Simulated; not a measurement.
# IrLa2In8, r2SCAN: a self-consistent calculation at fixed positions

Program: an electronic-structure code (development build), plane waves with its own PAW datasets. The cell is strained, with displaced atoms. It was generated, and needn't be a real material.

## Input

Lengths are in Å, energies in eV and positions fractional. Keys for the starting density, mixing and convergence are left out.

```yaml
crystal:
  lattice:
    - [4.53173, -0.003816, -0.005432]
    - [-0.003816, 4.523294, -0.000931]
    - [-0.014211, -0.002434, 11.855237]
  atoms:
    - { symbol: Ir, position: [0.000229, 0.003324, 0.50597] }
    - { symbol: La, position: [0.990408, 0.014438, 0.814257] }
    - { symbol: La, position: [0.030689, 0.975518, 0.207349] }
    - { symbol: In, position: [0.511807, 0.005619, 0.990099] }
    - { symbol: In, position: [0.999596, 0.503425, 0.998552] }
    - { symbol: In, position: [0.003349, 0.489112, 0.610283] }
    - { symbol: In, position: [0.496311, 0.998306, 0.623825] }
    - { symbol: In, position: [0.971319, 0.502889, 0.375704] }
    - { symbol: In, position: [0.502799, 0.018418, 0.375597] }
    - { symbol: In, position: [0.504453, 0.481292, 0.797184] }
    - { symbol: In, position: [0.472646, 0.492609, 0.201754] }
kpoints:
  mp_grid: { grid: [4, 4, 2], shift: [0.5, 0.5, 0.5] }
magnetization:
  spin_polarized: false
scf:
  occupations: { method: fermi_dirac }
  lower_state_search: "off"
hamiltonian:
  pseudopotentials: { kind: paw }
  xc: r2scan
basis:
  ecutwfc: 500
```

## Result

- Free energy: -69376.6339 eV per cell, -6306.9667 eV per atom (its zero depends on the PAW datasets)
- Energy extrapolated to zero smearing: -69376.5825 eV per cell
- Valence electrons: 143
- k-points at the start of the run: 16
- Spin: not polarised

Electrons near each atom are the smooth valence density's integral over a sphere (radii in Å: Ir 1.40, La 1.40, In 1.40). The spheres may overlap, only waves up to 11 Å⁻¹ are summed, and the values aren't ionic charges.

| Atom | Electrons |
|---|---|
| Ir 1 | 16.27 |
| La 2 | 8.42 |
| La 3 | 8.44 |
| In 4 | 11.54 |
| In 5 | 11.53 |
| In 6 | 11.73 |
| In 7 | 11.68 |
| In 8 | 11.72 |
| In 9 | 11.70 |
| In 10 | 11.60 |
| In 11 | 11.62 |

Long-wave Fourier components of the smooth valence density, as its integral over the cell times exp(-iG·r), in electrons:

| h k l | d, Å | Re | Im |
|---|---|---|---|
| 0 0 1 | 11.855 | -13.6 | 0.22 |
| 0 0 2 | 5.928 | 8.03 | 2.31 |
| 1 0 0 | 4.532 | 7.06 | -0.07 |
| 0 1 0 | 4.523 | 7.10 | -3.15 |
| 1 0 -1 | 4.236 | -13.1 | -0.01 |
| 1 0 1 | 4.230 | -16.7 | -1.69 |
| 0 1 -1 | 4.227 | -15.8 | -0.66 |
| 0 1 1 | 4.226 | -12.1 | 2.25 |
| 0 0 3 | 3.952 | 5.46 | 6.82 |
| 1 0 -2 | 3.604 | 23.5 | 2.91 |
| 0 1 -2 | 3.597 | 15.0 | -0.75 |
| 1 0 2 | 3.596 | 15.7 | 1.71 |
| 0 1 2 | 3.595 | 17.9 | 1.41 |
| 1 -1 0 | 3.204 | -12.9 | -2.40 |

This state isn't known to be the ground state.
